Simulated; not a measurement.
# Co2As2Yb, r2SCAN: a self-consistent calculation at fixed positions

Program: an electronic-structure code (development build), plane waves with its own PAW datasets. The cell is a known structure type with other elements put in, at an estimated volume. It was generated, and needn't be a real material.

## Input

Lengths are in Å, energies in eV and positions fractional. Keys for the starting density, mixing and convergence are left out.

```yaml
crystal:
  lattice:
    - [2.029018, 3.51436, 0.0]
    - [-2.029018, 3.51436, 0.0]
    - [0.0, 0.0, 6.782503]
  atoms:
    - { symbol: Co, position: [0.3333, 0.3334, 0.634] }
    - { symbol: Co, position: [0.6667, 0.6666, 0.366] }
    - { symbol: As, position: [0.3333, 0.3334, 0.2589] }
    - { symbol: As, position: [0.6667, 0.6666, 0.7411] }
    - { symbol: Yb, position: [0.0, 0.0, 0.0] }
kpoints:
  mp_grid: { grid: [5, 5, 3], shift: [0.0, 0.0, 0.0] }
magnetization:
  spin_polarized: false
scf:
  occupations: { method: fermi_dirac }
  lower_state_search: standard
hamiltonian:
  pseudopotentials: { kind: paw }
  xc: r2scan
basis:
  ecutwfc: 500
```

## Result

- Free energy: -33800.1124 eV per cell, -6760.0225 eV per atom (its zero depends on the PAW datasets)
- Energy extrapolated to zero smearing: -33800.0039 eV per cell
- Valence electrons: 88
- k-points at the start of the run: 24
- Spin: not polarised

Electrons near each atom are the smooth valence density's integral over a sphere (radii in Å: Co 1.39, As 1.40, Yb 1.40). The spheres may overlap, only waves up to 11 Å⁻¹ are summed, and the values aren't ionic charges.

| Atom | Electrons |
|---|---|
| Co 1 | 16.49 |
| Co 2 | 16.49 |
| As 3 | 14.27 |
| As 4 | 14.27 |
| Yb 5 | 21.98 |

Long-wave Fourier components of the smooth valence density, as the integral over the cell of the density times exp(-iG·r), in electrons:

| h k l | d, Å | Re | Im |
|---|---|---|---|
| 0 0 1 | 6.782 | -0.88 | 0.00 |
| 0 1 0 | 3.514 | -6.76 | 0.00 |
| 1 0 0 | 3.514 | -6.73 | 0.00 |
| 1 1 0 | 3.514 | -6.73 | 0.00 |
| 0 0 2 | 3.391 | -7.08 | 0.00 |
| 0 1 1 | 3.120 | 24.6 | 0.00 |
| 0 1 -1 | 3.120 | 27.1 | 0.00 |
| 1 0 1 | 3.120 | 24.6 | 0.00 |
| 1 0 -1 | 3.120 | 27.1 | 0.00 |
| 1 1 1 | 3.120 | 27.1 | 0.00 |
| 1 1 -1 | 3.120 | 24.6 | 0.00 |
| 0 1 2 | 2.440 | 6.63 | 0.00 |
| 0 1 -2 | 2.440 | 41.7 | 0.00 |
| 1 0 2 | 2.440 | 6.62 | 0.00 |

This state isn't known to be the ground state. Spin polarisation was switched off, and a magnetic state may lie much lower.
